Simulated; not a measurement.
# Ge3LaPt2, LDA with spin-orbit coupling: a self-consistent calculation at fixed positions

Program: an electronic-structure code (development build), plane waves with its own PAW datasets. The cell is a known structure type with other elements put in, at an estimated volume. It was generated, and needn't be a real material.

## Input

Lengths are in Å, energies in eV and positions fractional. Keys for the starting density, mixing and convergence are left out.

```yaml
crystal:
  lattice:
    - [5.545394, 0.0, 0.0]
    - [-2.772697, 4.802453, 0.0]
    - [0.0, 0.0, 4.35556]
  atoms:
    - { symbol: Ge, position: [0.5, 0.0, 0.5] }
    - { symbol: Ge, position: [0.5, 0.5, 0.5] }
    - { symbol: Ge, position: [0.0, 0.5, 0.5] }
    - { symbol: La, position: [0.0, 0.0, 0.0] }
    - { symbol: Pt, position: [0.3333, 0.6667, 0.0] }
    - { symbol: Pt, position: [0.6666, 0.3333, 0.0] }
kpoints:
  mp_grid: { grid: [4, 4, 4], shift: [0.0, 0.0, 0.0] }
magnetization:
  noncollinear: true
  spin_orbit: true
scf:
  occupations: { method: fermi_dirac, width: 0.0135 }
hamiltonian:
  pseudopotentials: { kind: paw_fr }
  xc: lda
basis:
  ecutwfc: 420
```

## Result

- Free energy: -43288.5652 eV per cell, -7214.7609 eV per atom (its zero depends on the PAW datasets)
- Energy extrapolated to zero smearing: -43288.5643 eV per cell
- Valence electrons: 89
- k-points at the start of the run: 21
- Spin: spinor wavefunctions, with every site's spin moment under 0.01 μB

Electrons near each atom are the smooth valence density's integral over a sphere (radii in Å: Ge 1.40, La 1.40, Pt 1.40). The spheres may overlap, only waves up to 11 Å⁻¹ are summed, and the values aren't ionic charges.

| Atom | Electrons |
|---|---|
| Ge 1 | 12.97 |
| Ge 2 | 12.97 |
| Ge 3 | 12.97 |
| La 4 | 8.15 |
| Pt 5 | 17.12 |
| Pt 6 | 17.12 |

Long-wave Fourier components of the smooth valence density, as its integral over the cell times exp(-iG·r), in electrons:

| h k l | d, Å | Re | Im |
|---|---|---|---|
| 0 1 0 | 4.803 | -19.4 | 0.00 |
| 1 0 0 | 4.803 | -19.4 | 0.00 |
| 1 -1 0 | 4.803 | -19.4 | 0.00 |
| 0 0 1 | 4.356 | 0.26 | 0.00 |
| 0 1 1 | 3.226 | 2.93 | 0.00 |
| 0 1 -1 | 3.226 | 2.93 | 0.00 |
| 1 0 1 | 3.226 | 2.92 | 0.00 |
| 1 0 -1 | 3.226 | 2.92 | 0.00 |
| 1 -1 1 | 3.226 | 2.92 | 0.00 |
| 1 -1 -1 | 3.226 | 2.92 | 0.00 |
| 1 1 0 | 2.773 | 14.2 | 0.01 |
| 1 -2 0 | 2.773 | 14.2 | 0.01 |
| 2 -1 0 | 2.773 | 14.2 | 0.01 |
| 0 2 0 | 2.401 | 19.1 | 0.00 |

This state isn't known to be the ground state.
